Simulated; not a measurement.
# GaFe3N, a composed functional: a self-consistent calculation at fixed positions

Program: an electronic-structure code (development build), plane waves with its own PAW datasets. The cell is a known structure type with other elements put in, at an estimated volume. It was generated, and needn't be a real material.

## Input

Lengths are in Å, energies in eV and positions fractional. Keys for the starting density, mixing and convergence are left out.

```yaml
crystal:
  lattice:
    - [3.82237, 0.0, 0.0]
    - [0.0, 3.82237, 0.0]
    - [0.0, 0.0, 3.82237]
  atoms:
    - { symbol: Ga, position: [0.0, 0.0, 0.0] }
    - { symbol: Fe, position: [0.0, 0.5, 0.5], spin: 4.0 }
    - { symbol: Fe, position: [0.5, 0.0, 0.5], spin: 4.0 }
    - { symbol: Fe, position: [0.5, 0.5, 0.0], spin: 4.0 }
    - { symbol: "N", position: [0.5, 0.5, 0.5] }
kpoints:
  mp_grid: { grid: [3, 3, 3], shift: [0, 0, 0] }
magnetization:
  spin_polarized: true
scf:
  occupations: { method: fermi_dirac }
hamiltonian:
  pseudopotentials: { kind: paw }
  xc:
    exchange: pbe
    correlation: pbe
    exx: { coeff: 0.158, omega: 0.138 }
basis:
  ecutwfc: 420
```

## Result

The hybrid ran on the mesh above. Its free energy and density were then corrected to a 5×5×5 mesh, by adding the change that a PBE run showed between the two meshes.

- Free energy: -17605.9530 eV per cell, -3521.1906 eV per atom (its zero depends on the PAW datasets)
- Valence electrons: 66
- k-points at the start of the run: 4
- Spin: collinear
- Total spin moment of the cell: about 6.8 μB

Electrons near each atom are the smooth valence density's integral over a sphere (radii in Å: Ga 1.40, Fe 1.40, N 1.02). The spheres may overlap, only waves up to 11 Å⁻¹ are summed, and the values aren't ionic charges. The spin moments are the program's own, from other spheres that don't overlap.

| Atom | Electrons | Spin moment, μB |
|---|---|---|
| Ga 1 | 12.23 | -0.10 |
| Fe 2 | 16.30 | 2.41 |
| Fe 3 | 16.30 | 2.41 |
| Fe 4 | 16.30 | 2.41 |
| N 5 | 5.25 | 0.02 |

Long-wave Fourier components of the smooth valence density, as its integral over the cell times exp(-iG·r), in electrons:

| h k l | d, Å | Re | Im |
|---|---|---|---|
| 0 0 1 | 3.822 | -6.48 | 0.00 |
| 0 1 0 | 3.822 | -6.48 | 0.00 |
| 1 0 0 | 3.822 | -6.48 | 0.00 |
| 0 1 1 | 2.703 | 0.85 | 0.00 |
| 0 1 -1 | 2.703 | 0.85 | 0.00 |
| 1 0 1 | 2.703 | 0.85 | 0.00 |
| 1 0 -1 | 2.703 | 0.85 | 0.00 |
| 1 1 0 | 2.703 | 0.85 | 0.00 |
| 1 -1 0 | 2.703 | 0.85 | 0.00 |
| 1 1 1 | 2.207 | 32.5 | 0.00 |
| 1 1 -1 | 2.207 | 32.5 | 0.00 |
| 1 -1 1 | 2.207 | 32.5 | 0.00 |
| 1 -1 -1 | 2.207 | 32.5 | 0.00 |
| 0 0 2 | 1.911 | 32.7 | 0.00 |

This state isn't known to be the ground state.
